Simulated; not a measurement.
# Na4O8Ga4, a composed functional: a self-consistent calculation at fixed positions

Program: an electronic-structure code (development build), plane waves with its own PAW datasets. The cell is strained, with displaced atoms. It was generated, and needn't be a real material.

## Input

Lengths are in Å, energies in eV and positions fractional. Keys for the starting density, mixing and convergence are left out.

```yaml
crystal:
  lattice:
    - [5.501094, 0.019292, 0.000628]
    - [0.025285, 7.01547, -0.091931]
    - [0.000605, -0.067589, 5.04439]
  atoms:
    - { symbol: Na, position: [0.563187, 0.888949, 0.019313] }
    - { symbol: Na, position: [0.427554, 0.111835, 0.518116] }
    - { symbol: Na, position: [0.932486, 0.384497, 0.513924] }
    - { symbol: Na, position: [0.069125, 0.629244, 0.02732] }
    - { symbol: O, position: [0.382717, 0.157662, 0.077959] }
    - { symbol: O, position: [0.627462, 0.842136, 0.576292] }
    - { symbol: O, position: [0.112385, 0.67063, 0.583794] }
    - { symbol: O, position: [0.890394, 0.33316, 0.090545] }
    - { symbol: O, position: [0.97699, 0.907717, 0.160219] }
    - { symbol: O, position: [0.037996, 0.094722, 0.667367] }
    - { symbol: O, position: [0.534051, 0.411419, 0.654384] }
    - { symbol: O, position: [0.463155, 0.592307, 0.158935] }
    - { symbol: Ga, position: [0.057565, 0.126644, 0.991196] }
    - { symbol: Ga, position: [0.927716, 0.869219, 0.504115] }
    - { symbol: Ga, position: [0.449277, 0.623487, 0.491486] }
    - { symbol: Ga, position: [0.547548, 0.377362, 0.017568] }
kpoints:
  mp_grid: { grid: [3, 3, 4], shift: [0.5, 0.0, 0.5] }
magnetization:
  spin_polarized: false
scf:
  occupations: { method: fermi_dirac }
  lower_state_search: "off"
hamiltonian:
  pseudopotentials: { kind: paw }
  xc: { exchange: { rpw86: 0.55, pbe: 0.45 }, correlation: pbe }
basis:
  ecutwfc: 420
```

## Result

- Free energy: -25736.5123 eV per cell, -1608.5320 eV per atom (its zero depends on the PAW datasets)
- Energy extrapolated to zero smearing: -25736.5123 eV per cell
- Valence electrons: 136
- k-points at the start of the run: 18
- Spin: not polarised

Electrons near each atom are the smooth valence density's integral over a sphere (radii in Å: Na 1.40, O 0.95, Ga 1.40). The spheres may overlap, only waves up to 11 Å⁻¹ are summed, and the values aren't ionic charges.

| Atom | Electrons |
|---|---|
| Na 1 | 8.57 |
| Na 2 | 8.58 |
| Na 3 | 8.59 |
| Na 4 | 8.61 |
| O 5 | 5.78 |
| O 6 | 5.85 |
| O 7 | 5.78 |
| O 8 | 5.78 |
| O 9 | 5.82 |
| O 10 | 5.90 |
| O 11 | 5.79 |
| O 12 | 5.93 |
| Ga 13 | 14.23 |
| Ga 14 | 14.10 |
| Ga 15 | 13.83 |
| Ga 16 | 13.60 |

Long-wave Fourier components of the smooth valence density, as the integral over the cell of the density times exp(-iG·r), in electrons:

| h k l | d, Å | Re | Im |
|---|---|---|---|
| 0 1 0 | 7.013 | 0.78 | 0.82 |
| 1 0 0 | 5.501 | -0.10 | -0.20 |
| 0 0 1 | 5.043 | -0.24 | -1.81 |
| 1 1 0 | 4.343 | 15.3 | 0.29 |
| 1 -1 0 | 4.314 | 17.8 | -0.35 |
| 0 1 -1 | 4.147 | -2.13 | -21.3 |
| 0 1 1 | 4.044 | 4.11 | -16.5 |
| 1 0 1 | 3.718 | 0.29 | -0.93 |
| 1 0 -1 | 3.717 | 0.16 | -4.65 |
| 0 2 0 | 3.507 | 1.25 | -0.12 |
| 1 1 -1 | 3.318 | 0.88 | -3.52 |
| 1 -1 1 | 3.305 | -0.28 | -3.77 |
| 1 1 1 | 3.265 | 2.70 | -5.76 |
| 1 -1 -1 | 3.252 | -0.65 | -6.05 |

This state isn't known to be the ground state.
